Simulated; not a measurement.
# Ti2Se2, PBE +U: a self-consistent calculation at fixed positions

Program: an electronic-structure code (development build), plane waves with its own PAW datasets. The cell is a known structure type with other elements put in, at an estimated volume. It was generated, and needn't be a real material.

## Input

Lengths are in Å, energies in eV and positions fractional. Keys for the starting density, mixing and convergence are left out.

```yaml
crystal:
  lattice:
    - [3.05606876, 3.05606876, 0.0]
    - [-3.05606876, 3.05606876, 0.0]
    - [0.0, 0.0, 6.11213753]
  atoms:
    - { symbol: Ti, position: [0.0, 0.0, 0.0], spin: 2.0 }
    - { symbol: Ti, position: [0.5, 0.5, 0.5], spin: 2.0 }
    - { symbol: Se, position: [0.5, 0.0, 0.25] }
    - { symbol: Se, position: [0.0, 0.5, 0.75] }
kpoints:
  mp_grid: { grid: [4, 4, 3], shift: [0.0, 0.0, 0.5] }
magnetization:
  spin_polarized: true
scf:
  occupations: { method: fermi_dirac }
hamiltonian:
  pseudopotentials: { kind: paw }
  xc: pbe
  hubbard:
    projectors: all-electron-ortho-atomic
    sites: [{ species: Ti, l: d, u_eff: 2.53 }]
basis:
  ecutwfc: 420
```

## Result

- Free energy: -15937.2193 eV per cell, -3984.3048 eV per atom (its zero depends on the PAW datasets)
- Energy extrapolated to zero smearing: -15937.2184 eV per cell
- Valence electrons: 56
- k-points at the start of the run: 12
- Spin: collinear
- Total spin moment of the cell: about 4.0 μB

Electrons near each atom are the smooth valence density's integral over a sphere (radii in Å: Ti 1.40, Se 1.40). The spheres may overlap, only waves up to 11 Å⁻¹ are summed, and the values aren't ionic charges. The spin moments are the program's own, from other spheres that don't overlap.

| Atom | Electrons | Spin moment, μB |
|---|---|---|
| Ti 1 | 10.70 | 1.61 |
| Ti 2 | 10.70 | 1.61 |
| Se 3 | 15.15 | -0.04 |
| Se 4 | 15.15 | -0.04 |

Long-wave Fourier components of the smooth valence density, as its integral over the cell times exp(-iG·r), in electrons:

| h k l | d, Å | Re | Im |
|---|---|---|---|
| 0 1 1 | 3.529 | 16.3 | -24.2 |
| 0 1 -1 | 3.529 | 16.3 | 24.2 |
| 1 0 1 | 3.529 | 16.3 | 24.2 |
| 1 0 -1 | 3.529 | 16.3 | -24.2 |
| 0 0 2 | 3.056 | -7.14 | 0.00 |
| 1 1 0 | 3.056 | -7.14 | 0.00 |
| 1 -1 0 | 3.056 | -7.14 | 0.00 |
| 1 1 2 | 2.161 | 27.5 | 0.00 |
| 1 1 -2 | 2.161 | 27.5 | 0.00 |
| 1 -1 2 | 2.161 | 27.5 | 0.00 |
| 1 -1 -2 | 2.161 | 27.5 | 0.00 |
| 0 2 0 | 2.161 | 27.5 | 0.00 |
| 2 0 0 | 2.161 | 27.5 | 0.00 |
| 0 1 3 | 1.843 | 8.84 | 14.1 |

This state isn't known to be the ground state.
